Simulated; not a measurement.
# FOBr4, r2SCAN: a self-consistent calculation at fixed positions

Program: an electronic-structure code (development build), plane waves with its own PAW datasets. The cell is a known structure type with other elements put in, at an estimated volume. It was generated, and needn't be a real material.

## Input

Lengths are in Å, energies in eV and positions fractional. Keys for the starting density, mixing and convergence are left out.

```yaml
crystal:
  lattice:
    - [0.0, 0.0, 4.09854]
    - [4.349889, -4.349889, 2.04927]
    - [4.349889, 4.349889, -2.04927]
  atoms:
    - { symbol: F, position: [0.0, 0.0, 0.0] }
    - { symbol: O, position: [0.545, 0.0, 0.0] }
    - { symbol: Br, position: [0.3373, 0.8085, 0.3253] }
    - { symbol: Br, position: [0.1458, 0.6747, 0.8085] }
    - { symbol: Br, position: [0.8205, 0.1915, 0.6747] }
    - { symbol: Br, position: [0.012, 0.3253, 0.1915] }
kpoints:
  mp_grid: { grid: [5, 3, 3], shift: [0.0, 0.0, 0.0] }
magnetization:
  spin_polarized: false
scf:
  occupations: { method: gaussian, width: 0.0462 }
  lower_state_search: "off"
hamiltonian:
  pseudopotentials: { kind: paw }
  xc: r2scan
basis:
  ecutwfc: 500
```

## Result

- Free energy: -12537.1079 eV per cell, -2089.5180 eV per atom (its zero depends on the PAW datasets)
- Energy extrapolated to zero smearing: -12537.0993 eV per cell
- Valence electrons: 41
- k-points at the start of the run: 23
- Spin: not polarised

Electrons near each atom are the smooth valence density's integral over a sphere (radii in Å: F 0.96, O 0.95, Br 1.40). The spheres may overlap, only waves up to 11 Å⁻¹ are summed, and the values aren't ionic charges.

| Atom | Electrons |
|---|---|
| F 1 | 6.52 |
| O 2 | 5.15 |
| Br 3 | 5.72 |
| Br 4 | 5.72 |
| Br 5 | 5.72 |
| Br 6 | 5.72 |

Long-wave Fourier components of the smooth valence density, as its integral over the cell times exp(-iG·r), in electrons:

| h k l | d, Å | Re | Im |
|---|---|---|---|
| 0 0 1 | 6.152 | 11.0 | 0.00 |
| 0 1 0 | 6.152 | 11.0 | 0.00 |
| 0 1 1 | 4.350 | 8.12 | 0.00 |
| 0 1 -1 | 4.350 | 8.12 | 0.00 |
| 1 0 0 | 3.708 | 6.73 | -1.69 |
| 1 0 -1 | 3.708 | 6.73 | -1.69 |
| 1 1 0 | 3.708 | 6.73 | -1.69 |
| 1 1 -1 | 3.708 | 6.73 | -1.69 |
| 0 0 2 | 3.076 | 1.87 | 0.00 |
| 0 2 0 | 3.076 | 1.87 | 0.00 |
| 1 0 1 | 2.822 | 0.39 | 1.56 |
| 1 0 -2 | 2.822 | -6.15 | 5.10 |
| 1 1 1 | 2.822 | -6.15 | 5.09 |
| 1 1 -2 | 2.822 | 0.39 | 1.56 |

This state isn't known to be the ground state.
